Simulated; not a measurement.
# Ba2V4O8, PBE: a self-consistent calculation at fixed positions

Program: an electronic-structure code (development build), plane waves with its own PAW datasets. The cell is a known structure type with other elements put in, at an estimated volume. It was generated, and needn't be a real material.

## Input

Lengths are in Å, energies in eV and positions fractional. Keys for the starting density, mixing and convergence are left out.

```yaml
crystal:
  lattice:
    - [2.62242491, 4.54216924, 0.0]
    - [-2.62242491, 4.54216924, 0.0]
    - [0.0, 0.0, 8.83205968]
  atoms:
    - { symbol: Ba, position: [0.0, 0.0, 0.25] }
    - { symbol: Ba, position: [0.0, 0.0, 0.75] }
    - { symbol: V, position: [0.3333, 0.3334, 0.051], spin: 2.0 }
    - { symbol: V, position: [0.6666, 0.6667, 0.551], spin: -2.0 }
    - { symbol: V, position: [0.3333, 0.3334, 0.449], spin: 2.0 }
    - { symbol: V, position: [0.6667, 0.6667, 0.949], spin: -2.0 }
    - { symbol: O, position: [0.3333, 0.3334, 0.25] }
    - { symbol: O, position: [0.6666, 0.6667, 0.75] }
    - { symbol: O, position: [0.343, 0.657, 0.0] }
    - { symbol: O, position: [0.343, 0.0, 0.5] }
    - { symbol: O, position: [0.0, 0.343, 0.0] }
    - { symbol: O, position: [0.657, 0.343, 0.5] }
    - { symbol: O, position: [0.657, 0.0, 0.0] }
    - { symbol: O, position: [0.0, 0.657, 0.5] }
kpoints:
  mp_grid: { grid: [4, 4, 2], shift: [0.0, 0.0, 0.5] }
magnetization:
  spin_polarized: true
scf:
  occupations: { method: gaussian, width: 0.0619 }
hamiltonian:
  pseudopotentials: { kind: paw }
  xc: pbe
basis:
  ecutwfc: 420
```

## Result

- Free energy: -28099.7030 eV per cell, -2007.1216 eV per atom (its zero depends on the PAW datasets)
- Energy extrapolated to zero smearing: -28099.6943 eV per cell
- Valence electrons: 120
- k-points at the start of the run: 16
- Spin: collinear
- Total spin moment of the cell: about 0.0 μB

Electrons near each atom are the smooth valence density's integral over a sphere (radii in Å: Ba 1.40, V 1.40, O 0.95). The spheres may overlap, only waves up to 11 Å⁻¹ are summed, and the values aren't ionic charges. The spin moments are the program's own, from other spheres that don't overlap.

| Atom | Electrons | Spin moment, μB |
|---|---|---|
| Ba 1 | 7.37 | 0.00 |
| Ba 2 | 7.37 | 0.00 |
| V 3 | 14.23 | 0.91 |
| V 4 | 14.23 | -0.91 |
| V 5 | 14.23 | -0.91 |
| V 6 | 14.23 | 0.91 |
| O 7 | 5.83 | 0.00 |
| O 8 | 5.83 | 0.00 |
| O 9 | 5.81 | -0.02 |
| O 10 | 5.81 | 0.02 |
| O 11 | 5.81 | -0.02 |
| O 12 | 5.81 | 0.02 |
| O 13 | 5.81 | -0.02 |
| O 14 | 5.81 | 0.02 |

Long-wave Fourier components of the smooth valence density, as its integral over the cell times exp(-iG·r), in electrons:

| h k l | d, Å | Re | Im |
|---|---|---|---|
| 0 1 0 | 4.542 | -15.3 | 0.01 |
| 1 0 0 | 4.542 | -15.3 | 0.00 |
| 1 1 0 | 4.542 | -15.3 | 0.00 |
| 0 0 2 | 4.416 | 42.6 | 0.00 |
| 0 1 1 | 4.039 | -19.7 | 0.01 |
| 0 1 -1 | 4.039 | 19.7 | -0.01 |
| 1 0 1 | 4.039 | -19.7 | 0.00 |
| 1 0 -1 | 4.039 | 19.7 | 0.01 |
| 1 1 1 | 4.039 | 19.7 | 0.00 |
| 1 1 -1 | 4.039 | -19.7 | 0.00 |
| 0 1 2 | 3.166 | -17.6 | 0.00 |
| 0 1 -2 | 3.166 | -17.6 | 0.00 |
| 1 0 2 | 3.166 | -17.6 | 0.00 |
| 1 0 -2 | 3.166 | -17.6 | 0.00 |

This state isn't known to be the ground state.
